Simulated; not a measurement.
# B8Y4, PBE: a self-consistent calculation at fixed positions

Program: an electronic-structure code (development build), plane waves with its own PAW datasets. The cell is a known structure type with other elements put in, at an estimated volume. It was generated, and needn't be a real material.

## Input

Lengths are in Å, energies in eV and positions fractional. Keys for the starting density, mixing and convergence are left out.

```yaml
crystal:
  lattice:
    - [6.027133, 0.0, 0.0]
    - [0.0, 6.099073, 0.0]
    - [-2.927092, 0.0, 5.359763]
  atoms:
    - { symbol: B, position: [0.453, 0.402, 0.256] }
    - { symbol: B, position: [0.547, 0.902, 0.244] }
    - { symbol: B, position: [0.547, 0.598, 0.744] }
    - { symbol: B, position: [0.453, 0.098, 0.756] }
    - { symbol: "Y", position: [0.238, 0.1286, 0.9848] }
    - { symbol: "Y", position: [0.762, 0.6286, 0.5152] }
    - { symbol: "Y", position: [0.762, 0.8714, 0.0152] }
    - { symbol: "Y", position: [0.238, 0.3714, 0.4848] }
    - { symbol: B, position: [0.994, 0.165, 0.172] }
    - { symbol: B, position: [0.006, 0.665, 0.328] }
    - { symbol: B, position: [0.006, 0.835, 0.828] }
    - { symbol: B, position: [0.994, 0.335, 0.672] }
kpoints:
  mp_grid: { grid: [4, 3, 4], shift: [0.0, 0.5, 0.0] }
magnetization:
  spin_polarized: false
scf:
  occupations: { method: cold, width: 0.0939 }
  lower_state_search: "off"
hamiltonian:
  pseudopotentials: { kind: paw }
  xc: pbe
basis:
  ecutwfc: 420
```

## Result

- Free energy: -16611.5150 eV per cell, -1384.2929 eV per atom (its zero depends on the PAW datasets)
- Energy extrapolated to zero smearing: -16611.5192 eV per cell
- Valence electrons: 68
- k-points at the start of the run: 20
- Spin: not polarised

Electrons near each atom are the smooth valence density's integral over a sphere (radii in Å: B 1.15, Y 1.40). The spheres may overlap, only waves up to 11 Å⁻¹ are summed, and the values aren't ionic charges.

| Atom | Electrons |
|---|---|
| B 1 | 2.50 |
| B 2 | 2.50 |
| B 3 | 2.50 |
| B 4 | 2.50 |
| Y 5 | 9.78 |
| Y 6 | 9.78 |
| Y 7 | 9.78 |
| Y 8 | 9.78 |
| B 9 | 2.62 |
| B 10 | 2.62 |
| B 11 | 2.62 |
| B 12 | 2.62 |

Long-wave Fourier components of the smooth valence density, as its integral over the cell times exp(-iG·r), in electrons:

| h k l | d, Å | Re | Im |
|---|---|---|---|
| 1 0 0 | 5.290 | 3.03 | 0.00 |
| 0 1 1 | 4.026 | 21.7 | 0.00 |
| 0 1 -1 | 4.026 | 21.7 | 0.00 |
| 1 1 0 | 3.996 | -21.5 | 0.00 |
| 1 -1 0 | 3.996 | 21.5 | 0.00 |
| 1 1 -1 | 3.965 | -0.72 | 0.00 |
| 1 -1 -1 | 3.965 | -0.72 | 0.00 |
| 1 0 -2 | 3.052 | -0.59 | 0.00 |
| 0 2 0 | 3.050 | -1.78 | 0.00 |
| 1 1 1 | 2.760 | 4.33 | 0.00 |
| 1 -1 1 | 2.760 | 4.33 | 0.00 |
| 1 1 -2 | 2.729 | -9.46 | 0.00 |
| 1 -1 -2 | 2.729 | 9.46 | 0.00 |
| 2 1 -1 | 2.701 | -9.80 | 0.00 |

This state isn't known to be the ground state.
